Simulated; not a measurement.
# Sb2O4ClGd, r2SCAN: a self-consistent calculation at fixed positions

Program: an electronic-structure code (development build), plane waves with its own PAW datasets. The cell is a known structure type with other elements put in, then strained and with its atoms displaced. It was generated, and needn't be a real material.

## Input

Lengths are in Å, energies in eV and positions fractional. Keys for the starting density, mixing and convergence are left out.

```yaml
crystal:
  lattice:
    - [3.877031, -0.104351, -0.019021]
    - [-0.104351, 3.99868, 0.005367]
    - [-0.043787, 0.012356, 8.940931]
  atoms:
    - { symbol: Sb, position: [0.511701, 0.508701, 0.721212] }
    - { symbol: Sb, position: [0.504926, 0.508196, 0.278948] }
    - { symbol: O, position: [0.505897, 0.995261, 0.842876] }
    - { symbol: O, position: [0.995901, 0.50957, 0.842927] }
    - { symbol: O, position: [0.491507, 0.016706, 0.149025] }
    - { symbol: O, position: [0.004613, 0.486481, 0.163606] }
    - { symbol: Cl, position: [0.98763, 0.0168, 0.504435] }
    - { symbol: Gd, position: [0.994705, 0.995753, 0.998055] }
kpoints:
  mp_grid: { grid: [5, 5, 2], shift: [0.0, 0.0, 0.5] }
magnetization:
  spin_polarized: false
scf:
  occupations: { method: fermi_dirac }
  lower_state_search: standard
hamiltonian:
  pseudopotentials: { kind: paw }
  xc: r2scan
basis:
  ecutwfc: 500
```

## Result

- Free energy: -25699.8107 eV per cell, -3212.4763 eV per atom (its zero depends on the PAW datasets)
- Energy extrapolated to zero smearing: -25699.7374 eV per cell
- Valence electrons: 79
- k-points at the start of the run: 25
- Spin: not polarised

Electrons near each atom are the smooth valence density's integral over a sphere (radii in Å: Sb 1.40, O 0.95, Cl 1.28, Gd 1.40). The spheres may overlap, only waves up to 11 Å⁻¹ are summed, and the values aren't ionic charges.

| Atom | Electrons |
|---|---|
| Sb 1 | 12.79 |
| Sb 2 | 12.78 |
| O 3 | 5.68 |
| O 4 | 5.69 |
| O 5 | 5.67 |
| O 6 | 5.69 |
| Cl 7 | 6.17 |
| Gd 8 | 15.77 |

Long-wave Fourier components of the smooth valence density, as the integral over the cell of the density times exp(-iG·r), in electrons:

| h k l | d, Å | Re | Im |
|---|---|---|---|
| 0 0 1 | 8.941 | 18.0 | 0.43 |
| 0 0 2 | 4.470 | -10.5 | 0.06 |
| 0 1 0 | 3.994 | -3.42 | 0.43 |
| 1 0 0 | 3.873 | -3.41 | 1.76 |
| 0 1 1 | 3.650 | 10.6 | 0.86 |
| 0 1 -1 | 3.644 | 13.0 | -0.23 |
| 1 0 -1 | 3.566 | 11.9 | -0.20 |
| 1 0 1 | 3.541 | 9.88 | -0.16 |
| 0 1 2 | 2.982 | 29.6 | -1.05 |
| 0 0 3 | 2.980 | -1.63 | 0.55 |
| 0 1 -2 | 2.975 | 32.0 | -0.53 |
| 1 0 -2 | 2.941 | 29.5 | -0.55 |
| 1 0 2 | 2.913 | 28.2 | 0.16 |
| 1 -1 0 | 2.857 | 12.6 | 0.41 |

This state isn't known to be the ground state. Spin polarisation was switched off, and a magnetic state may lie much lower.
